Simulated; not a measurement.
# B6Lu3, a composed functional: a self-consistent calculation at fixed positions

Program: an electronic-structure code (development build), plane waves with its own PAW datasets. The cell is a slab in vacuum. It was generated, and needn't be a real material.

## Input

Lengths are in Å, energies in eV and positions fractional. Keys for the starting density, mixing and convergence are left out.

```yaml
crystal:
  lattice:
    - [3.233233, 0.0, 0.0]
    - [-1.607686, 2.884862, 0.0]
    - [0.0, 0.0, 24.260201]
  atoms:
    - { symbol: B, position: [0.40004, 0.674462, 0.042387] }
    - { symbol: B, position: [0.436945, 0.798663, 0.198737] }
    - { symbol: B, position: [0.563224, 0.890034, 0.360157] }
    - { symbol: B, position: [0.655981, 0.242626, 0.036132] }
    - { symbol: B, position: [0.807335, 0.424935, 0.198781] }
    - { symbol: B, position: [0.874447, 0.590859, 0.349132] }
    - { symbol: Lu, position: [0.07732, 0.032298, 0.123518] }
    - { symbol: Lu, position: [0.193954, 0.251761, 0.275264] }
    - { symbol: Lu, position: [0.145449, 0.219802, 0.442057] }
kpoints:
  mp_grid: { grid: [6, 6, 1], shift: [0.0, 0.5, 0.0] }
magnetization:
  spin_polarized: false
scf:
  occupations: { method: fermi_dirac }
  lower_state_search: "off"
hamiltonian:
  pseudopotentials: { kind: paw }
  xc: { exchange: r2scan, correlation: pbesol }
basis:
  ecutwfc: 500
```

## Result

- Free energy: -45211.0071 eV per cell, -5023.4452 eV per atom (its zero depends on the PAW datasets)
- Energy extrapolated to zero smearing: -45210.9492 eV per cell
- Valence electrons: 93
- k-points at the start of the run: 18
- Spin: not polarised

Electrons near each atom are the smooth valence density's integral over a sphere (radii in Å: B 1.15, Lu 1.40). The spheres may overlap, only waves up to 11 Å⁻¹ are summed, and the values aren't ionic charges.

| Atom | Electrons |
|---|---|
| B 1 | 2.84 |
| B 2 | 3.10 |
| B 3 | 2.94 |
| B 4 | 2.74 |
| B 5 | 3.09 |
| B 6 | 2.95 |
| Lu 7 | 23.08 |
| Lu 8 | 23.14 |
| Lu 9 | 22.88 |

Long-wave Fourier components of the smooth valence density, as the integral over the cell of the density times exp(-iG·r), in electrons:

| h k l | d, Å | Re | Im |
|---|---|---|---|
| 0 0 1 | 24.260 | -5.37 | -62.5 |
| 0 0 2 | 12.130 | -5.52 | -1.10 |
| 0 0 3 | 8.087 | -11.6 | -19.6 |
| 0 0 4 | 6.065 | -2.05 | 6.40 |
| 0 0 5 | 4.852 | -18.8 | -20.6 |
| 0 0 6 | 4.043 | -19.7 | 41.9 |
| 0 0 7 | 3.466 | 37.9 | 6.04 |
| 0 0 8 | 3.033 | 3.25 | -9.98 |
| 0 1 0 | 2.885 | 18.1 | -34.3 |
| 0 1 1 | 2.865 | -14.6 | 3.29 |
| 0 1 -1 | 2.865 | 30.9 | 26.0 |
| 1 0 0 | 2.824 | 27.6 | -33.9 |
| 1 -1 0 | 2.817 | 42.1 | 9.31 |
| 0 1 2 | 2.807 | 14.9 | -10.8 |

This state isn't known to be the ground state.
